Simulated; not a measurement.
# Mn2Sb2S4Tl2, PBE: a self-consistent calculation at fixed positions

Program: an electronic-structure code (development build), plane waves with its own PAW datasets. The cell is a known structure type with other elements put in, at an estimated volume. It was generated, and needn't be a real material.

## Input

Lengths are in Å, energies in eV and positions fractional. Keys for the starting density, mixing and convergence are left out.

```yaml
crystal:
  lattice:
    - [0.0, 3.804866, 0.0]
    - [6.258777, -1.902433, 0.0]
    - [0.16528, 0.0, -9.468978]
  atoms:
    - { symbol: Mn, position: [0.0, 0.0, 0.5] }
    - { symbol: Sb, position: [0.291, 0.582, 0.8094] }
    - { symbol: Sb, position: [0.709, 0.418, 0.1906] }
    - { symbol: S, position: [0.924, 0.848, 0.757] }
    - { symbol: S, position: [0.076, 0.152, 0.243] }
    - { symbol: Tl, position: [0.366, 0.732, 0.4299] }
    - { symbol: Tl, position: [0.634, 0.268, 0.5701] }
    - { symbol: S, position: [0.36, 0.72, 0.04884] }
    - { symbol: S, position: [0.64, 0.28, 0.95116] }
    - { symbol: Mn, position: [0.0, 0.0, 0.0] }
kpoints:
  mp_grid: { grid: [5, 3, 2], shift: [0.5, 0.5, 0.5] }
magnetization:
  spin_polarized: false
scf:
  occupations: { method: fermi_dirac }
  lower_state_search: "off"
hamiltonian:
  pseudopotentials: { kind: paw }
  xc: pbe
basis:
  ecutwfc: 420
```

## Result

- Free energy: -47260.6493 eV per cell, -4726.0649 eV per atom (its zero depends on the PAW datasets)
- Energy extrapolated to zero smearing: -47260.4323 eV per cell
- Valence electrons: 110
- k-points at the start of the run: 15
- Spin: not polarised

Electrons near each atom are the smooth valence density's integral over a sphere (radii in Å: Mn 1.40, Sb 1.40, S 1.32, Tl 1.40). The spheres may overlap, only waves up to 11 Å⁻¹ are summed, and the values aren't ionic charges.

| Atom | Electrons |
|---|---|
| Mn 1 | 14.41 |
| Sb 2 | 13.02 |
| Sb 3 | 13.02 |
| S 4 | 5.32 |
| S 5 | 5.32 |
| Tl 6 | 11.31 |
| Tl 7 | 11.31 |
| S 8 | 5.31 |
| S 9 | 5.31 |
| Mn 10 | 14.17 |

Long-wave Fourier components of the smooth valence density, as its integral over the cell times exp(-iG·r), in electrons:

| h k l | d, Å | Re | Im |
|---|---|---|---|
| 0 0 1 | 9.469 | -0.65 | 0.00 |
| 0 1 0 | 6.258 | 6.24 | 0.00 |
| 0 1 1 | 5.263 | -14.1 | 0.00 |
| 0 1 -1 | 5.179 | 0.05 | 0.00 |
| 0 0 2 | 4.734 | 19.4 | 0.00 |
| 0 1 2 | 3.808 | 13.9 | 0.00 |
| 0 1 -2 | 3.744 | 46.6 | 0.00 |
| 1 0 0 | 3.640 | 8.73 | 0.00 |
| 1 -1 0 | 3.640 | 8.72 | 0.00 |
| 1 0 1 | 3.404 | 12.1 | 0.00 |
| 1 -1 -1 | 3.404 | 12.1 | 0.00 |
| 1 0 -1 | 3.392 | -4.19 | 0.00 |
| 1 -1 1 | 3.392 | -4.19 | 0.00 |
| 0 0 3 | 3.156 | -17.5 | 0.00 |

This state isn't known to be the ground state.
